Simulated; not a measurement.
# Co2O6LuPr, PBE: a self-consistent calculation at fixed positions

Program: an electronic-structure code (development build), plane waves with its own PAW datasets. The cell is a slab in vacuum. It was generated, and needn't be a real material.

## Input

Lengths are in Å, energies in eV and positions fractional. Keys for the starting density, mixing and convergence are left out.

```yaml
crystal:
  lattice:
    - [3.869305, 0.0, 0.0]
    - [0.144712, -8.432792, 0.0]
    - [0.0, 0.0, 13.556734]
  atoms:
    - { symbol: Co, position: [0.514186, 0.206224, 0.033444] }
    - { symbol: Co, position: [0.517771, 0.609029, 0.16221] }
    - { symbol: O, position: [0.979848, 0.196507, 0.026283] }
    - { symbol: O, position: [0.508679, 0.082811, 0.154381] }
    - { symbol: O, position: [0.024205, 0.635684, 0.169568] }
    - { symbol: O, position: [0.507278, 0.742174, 0.04709] }
    - { symbol: Lu, position: [0.01086, 0.912459, 0.09429] }
    - { symbol: Pr, position: [0.030346, 0.306839, 0.227612] }
    - { symbol: O, position: [0.518637, 0.812057, 0.224587] }
    - { symbol: O, position: [0.514661, 0.421153, 0.095944] }
kpoints:
  mp_grid: { grid: [5, 2, 1], shift: [0.0, 0.5, 0.0] }
magnetization:
  spin_polarized: false
scf:
  occupations: { method: fermi_dirac }
  lower_state_search: "off"
hamiltonian:
  pseudopotentials: { kind: paw }
  xc: pbe
basis:
  ecutwfc: 420
```

## Result

- Free energy: -35318.8228 eV per cell, -3531.8823 eV per atom (its zero depends on the PAW datasets)
- Energy extrapolated to zero smearing: -35318.3495 eV per cell
- Valence electrons: 108
- k-points at the start of the run: 5
- Spin: not polarised

Electrons near each atom are the smooth valence density's integral over a sphere (radii in Å: Co 1.39, O 0.95, Lu 1.40, Pr 1.40). The spheres may overlap, only waves up to 11 Å⁻¹ are summed, and the values aren't ionic charges.

| Atom | Electrons |
|---|---|
| Co 1 | 16.99 |
| Co 2 | 17.47 |
| O 3 | 5.59 |
| O 4 | 5.52 |
| O 5 | 5.54 |
| O 6 | 5.50 |
| Lu 7 | 22.58 |
| Pr 8 | 10.28 |
| O 9 | 5.42 |
| O 10 | 5.55 |

Long-wave Fourier components of the smooth valence density, as its integral over the cell times exp(-iG·r), in electrons:

| h k l | d, Å | Re | Im |
|---|---|---|---|
| 0 0 1 | 13.557 | 70.7 | -65.5 |
| 0 1 0 | 8.433 | 7.72 | 1.10 |
| 0 1 1 | 7.160 | 20.2 | -0.12 |
| 0 1 -1 | 7.160 | 3.76 | -4.12 |
| 0 0 2 | 6.778 | 7.29 | -67.0 |
| 0 1 2 | 5.283 | 28.6 | -17.5 |
| 0 1 -2 | 5.283 | 5.14 | -7.06 |
| 0 0 3 | 4.519 | -16.6 | -30.0 |
| 0 2 0 | 4.216 | -14.6 | -3.76 |
| 0 2 1 | 4.026 | -10.7 | -0.14 |
| 0 2 -1 | 4.026 | -8.61 | -7.41 |
| 0 1 3 | 3.983 | 15.7 | -38.5 |
| 0 1 -3 | 3.983 | 8.25 | -6.51 |
| 1 0 0 | 3.869 | -11.2 | 1.50 |

This state isn't known to be the ground state.
